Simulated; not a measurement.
# Au2SrSi2, PBE0: a self-consistent calculation at fixed positions

Program: an electronic-structure code (development build), plane waves with its own PAW datasets. The cell matches entry 7209413 of the Crystallography Open Database, at 1.019 times its volume per atom.

## Input

Lengths are in Å, energies in eV and positions fractional. Keys for the starting density, mixing and convergence are left out.

```yaml
crystal:
  lattice:
    - [0.0, 4.397983, 0.0]
    - [4.397983, 0.0, 0.0]
    - [2.198991, 2.198991, -5.102465]
  atoms:
    - { symbol: Au, position: [0.75, 0.25, 0.5] }
    - { symbol: Au, position: [0.25, 0.75, 0.5] }
    - { symbol: Sr, position: [0.0, 0.0, 0.0] }
    - { symbol: Si, position: [0.363, 0.363, 0.274] }
    - { symbol: Si, position: [0.637, 0.637, 0.726] }
kpoints:
  mp_grid: { grid: [3, 3, 2], shift: [0, 0, 0] }
magnetization:
  spin_polarized: false
scf:
  occupations: { method: fermi_dirac }
hamiltonian:
  pseudopotentials: { kind: paw }
  xc: pbe0
basis:
  ecutwfc: 420
```

## Result

The hybrid ran on the mesh above. Its free energy and density were then corrected to a 5×5×4 mesh, by adding the change that a PBE run showed between the two meshes.

- Free energy: -31120.1686 eV per cell, -6224.0337 eV per atom (its zero depends on the PAW datasets)
- Valence electrons: 56
- k-points at the start of the run: 8
- Spin: not polarised

Electrons near each atom are the smooth valence density's integral over a sphere (radii in Å: Au 1.40, Sr 1.40, Si 1.40). The spheres may overlap, only waves up to 11 Å⁻¹ are summed, and the values aren't ionic charges.

| Atom | Electrons |
|---|---|
| Au 1 | 18.14 |
| Au 2 | 18.14 |
| Sr 3 | 8.05 |
| Si 4 | 3.50 |
| Si 5 | 3.50 |

Long-wave Fourier components of the smooth valence density, as its integral over the cell times exp(-iG·r), in electrons:

| h k l | d, Å | Re | Im |
|---|---|---|---|
| 0 0 1 | 5.103 | -25.3 | 0.00 |
| 0 1 0 | 4.039 | 3.62 | 0.00 |
| 0 1 1 | 4.039 | 3.62 | 0.00 |
| 1 0 0 | 4.039 | 3.62 | 0.00 |
| 1 0 1 | 4.039 | 3.62 | 0.00 |
| 1 1 1 | 3.110 | -17.1 | 0.00 |
| 1 -1 0 | 3.110 | -17.1 | 0.00 |
| 0 1 2 | 2.691 | 5.16 | 0.00 |
| 1 0 2 | 2.691 | 5.16 | 0.00 |
| 0 1 -1 | 2.691 | 5.15 | 0.00 |
| 1 0 -1 | 2.691 | 5.15 | 0.00 |
| 1 1 2 | 2.655 | 24.5 | 0.00 |
| 1 1 0 | 2.655 | 24.5 | 0.00 |
| 1 -1 1 | 2.655 | 24.5 | 0.00 |

This state isn't known to be the ground state.
